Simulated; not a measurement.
# Pt8Hg4S11Se, a composed functional: a self-consistent calculation at fixed positions

Program: an electronic-structure code (development build), plane waves with its own PAW datasets. The cell is a crystal's, with a point defect. It was generated, and needn't be a real material.

## Input

Lengths are in Å, energies in eV and positions fractional. Keys for the starting density, mixing and convergence are left out.

```yaml
crystal:
  lattice:
    - [7.312556, -0.008833, 0.024601]
    - [-0.008833, 7.325614, -0.006609]
    - [0.035461, -0.009526, 10.505589]
  atoms:
    - { symbol: Pt, position: [0.017408, 0.974344, 0.997173] }
    - { symbol: Pt, position: [0.006616, 0.976326, 0.495444] }
    - { symbol: Pt, position: [0.506189, 0.971096, 0.016744] }
    - { symbol: Pt, position: [0.478422, 0.99693, 0.481983] }
    - { symbol: Pt, position: [0.986413, 0.513242, 0.013071] }
    - { symbol: Pt, position: [0.012989, 0.511595, 0.52242] }
    - { symbol: Pt, position: [0.460514, 0.473622, 0.974955] }
    - { symbol: Pt, position: [0.486551, 0.500354, 0.495676] }
    - { symbol: Hg, position: [0.367545, 0.666779, 0.139451] }
    - { symbol: Hg, position: [0.339133, 0.652097, 0.69632] }
    - { symbol: Hg, position: [0.682225, 0.361192, 0.338201] }
    - { symbol: Hg, position: [0.654932, 0.322866, 0.837267] }
    - { symbol: S, position: [0.821165, 0.184333, 0.112465] }
    - { symbol: S, position: [0.815282, 0.177853, 0.651568] }
    - { symbol: Se, position: [0.858356, 0.6453, 0.160119] }
    - { symbol: S, position: [0.80749, 0.628274, 0.634899] }
    - { symbol: S, position: [0.307534, 0.168301, 0.1166] }
    - { symbol: S, position: [0.364812, 0.188179, 0.631293] }
    - { symbol: S, position: [0.200926, 0.814274, 0.363215] }
    - { symbol: S, position: [0.180089, 0.828189, 0.863672] }
    - { symbol: S, position: [0.642288, 0.823383, 0.360537] }
    - { symbol: S, position: [0.626658, 0.841228, 0.888371] }
    - { symbol: S, position: [0.226619, 0.371168, 0.3756] }
    - { symbol: S, position: [0.199452, 0.364074, 0.879205] }
kpoints:
  mp_grid: { grid: [3, 3, 2], shift: [0.0, 0.0, 0.0] }
magnetization:
  spin_polarized: false
scf:
  occupations: { method: cold, width: 0.0674 }
  lower_state_search: "off"
hamiltonian:
  pseudopotentials: { kind: paw }
  xc: { exchange: r2scan, correlation: pbesol }
basis:
  ecutwfc: 500
```

## Result

- Free energy: -171232.2804 eV per cell, -7134.6784 eV per atom (its zero depends on the PAW datasets)
- Energy extrapolated to zero smearing: -171232.2799 eV per cell
- Valence electrons: 306
- k-points at the start of the run: 10
- Spin: not polarised

Electrons near each atom are the smooth valence density's integral over a sphere (radii in Å: Pt 1.40, Hg 1.40, S 1.32, Se 1.40). The spheres may overlap, only waves up to 11 Å⁻¹ are summed, and the values aren't ionic charges.

| Atom | Electrons |
|---|---|
| Pt 1 | 16.92 |
| Pt 2 | 16.65 |
| Pt 3 | 17.48 |
| Pt 4 | 16.99 |
| Pt 5 | 17.20 |
| Pt 6 | 16.97 |
| Pt 7 | 17.28 |
| Pt 8 | 16.87 |
| Hg 9 | 18.70 |
| Hg 10 | 18.54 |
| Hg 11 | 18.57 |
| Hg 12 | 18.74 |
| S 13 | 5.11 |
| S 14 | 5.11 |
| Se 15 | 15.46 |
| S 16 | 5.38 |
| S 17 | 5.17 |
| S 18 | 5.18 |
| S 19 | 5.16 |
| S 20 | 5.48 |
| S 21 | 5.30 |
| S 22 | 6.05 |
| S 23 | 5.18 |
| S 24 | 5.33 |

Long-wave Fourier components of the smooth valence density, as its integral over the cell times exp(-iG·r), in electrons:

| h k l | d, Å | Re | Im |
|---|---|---|---|
| 0 0 1 | 10.505 | 12.4 | -5.58 |
| 0 1 0 | 7.326 | -40.9 | 15.9 |
| 1 0 0 | 7.312 | -29.7 | -1.56 |
| 1 0 1 | 6.021 | 11.1 | -5.22 |
| 0 1 -1 | 6.014 | -10.9 | 7.70 |
| 0 1 1 | 6.004 | 8.76 | 6.24 |
| 1 0 -1 | 5.983 | -10.9 | 6.66 |
| 0 0 2 | 5.253 | 78.3 | -4.42 |
| 1 -1 0 | 5.181 | -21.1 | -12.2 |
| 1 1 0 | 5.169 | 39.7 | 3.84 |
| 1 -1 1 | 4.658 | -11.5 | 1.38 |
| 1 1 1 | 4.644 | -12.3 | 18.3 |
| 1 -1 -1 | 4.636 | 9.02 | 4.85 |
| 1 1 -1 | 4.632 | 8.85 | -14.8 |

This state isn't known to be the ground state.
